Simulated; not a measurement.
# Sn2S6Li4, r2SCAN: a self-consistent calculation at fixed positions

Program: an electronic-structure code (development build), plane waves with its own PAW datasets. The cell is a known structure type with other elements put in, at an estimated volume. It was generated, and needn't be a real material.

## Input

Lengths are in Å, energies in eV and positions fractional. Keys for the starting density, mixing and convergence are left out.

```yaml
crystal:
  lattice:
    - [0.0, 7.011658, 0.0]
    - [6.085641, -3.505829, 0.0]
    - [3.884838, 0.0, -6.475702]
  atoms:
    - { symbol: Sn, position: [0.15932, 0.4856, 0.8429] }
    - { symbol: Sn, position: [0.32628, 0.4856, 0.3429] }
    - { symbol: S, position: [0.18079, 0.20634, 0.7315] }
    - { symbol: S, position: [0.02555, 0.20634, 0.2315] }
    - { symbol: S, position: [0.53428, 0.86988, 0.7212] }
    - { symbol: S, position: [0.3356, 0.86988, 0.2212] }
    - { symbol: S, position: [0.85252, 0.53364, 0.7492] }
    - { symbol: S, position: [0.68112, 0.53364, 0.2492] }
    - { symbol: Li, position: [0.496, 0.122, 0.84] }
    - { symbol: Li, position: [0.626, 0.122, 0.34] }
    - { symbol: Li, position: [0.783, 0.744, 0.897] }
    - { symbol: Li, position: [0.961, 0.744, 0.397] }
kpoints:
  mp_grid: { grid: [3, 4, 3], shift: [0.5, 0.0, 0.0] }
magnetization:
  spin_polarized: false
scf:
  occupations: { method: fermi_dirac }
  lower_state_search: "off"
hamiltonian:
  pseudopotentials: { kind: paw }
  xc: r2scan
basis:
  ecutwfc: 500
```

## Result

- Free energy: -18345.1642 eV per cell, -1528.7637 eV per atom (its zero depends on the PAW datasets)
- Energy extrapolated to zero smearing: -18345.1642 eV per cell
- Valence electrons: 76
- k-points at the start of the run: 19
- Spin: not polarised

Electrons near each atom are the smooth valence density's integral over a sphere (radii in Å: Sn 1.40, S 1.32, Li 1.40). The spheres may overlap, only waves up to 11 Å⁻¹ are summed, and the values aren't ionic charges.

| Atom | Electrons |
|---|---|
| Sn 1 | 12.24 |
| Sn 2 | 12.24 |
| S 3 | 5.30 |
| S 4 | 5.30 |
| S 5 | 5.35 |
| S 6 | 5.35 |
| S 7 | 5.38 |
| S 8 | 5.38 |
| Li 9 | 2.73 |
| Li 10 | 2.73 |
| Li 11 | 2.86 |
| Li 12 | 2.86 |

Long-wave Fourier components of the smooth valence density, as its integral over the cell times exp(-iG·r), in electrons:

| h k l | d, Å | Re | Im |
|---|---|---|---|
| 1 0 0 | 5.820 | -0.04 | -15.3 |
| 1 -1 0 | 5.820 | -0.04 | 15.3 |
| 0 1 0 | 5.219 | -19.2 | -0.56 |
| 1 0 1 | 5.120 | 3.92 | 7.88 |
| 1 -1 -1 | 5.120 | -3.92 | 7.88 |
| 1 0 -1 | 3.818 | 4.97 | -6.26 |
| 1 -1 1 | 3.818 | -4.97 | -6.26 |
| 0 1 2 | 3.747 | 7.16 | -13.6 |
| 1 1 1 | 3.511 | -6.81 | -22.1 |
| 1 -2 -1 | 3.511 | 6.81 | -22.1 |
| 2 -1 0 | 3.506 | 22.6 | 0.00 |
| 1 0 2 | 3.254 | 10.0 | 6.14 |
| 1 -1 -2 | 3.254 | 10.0 | -6.14 |
| 0 0 2 | 3.238 | -24.8 | 19.3 |

This state isn't known to be the ground state.
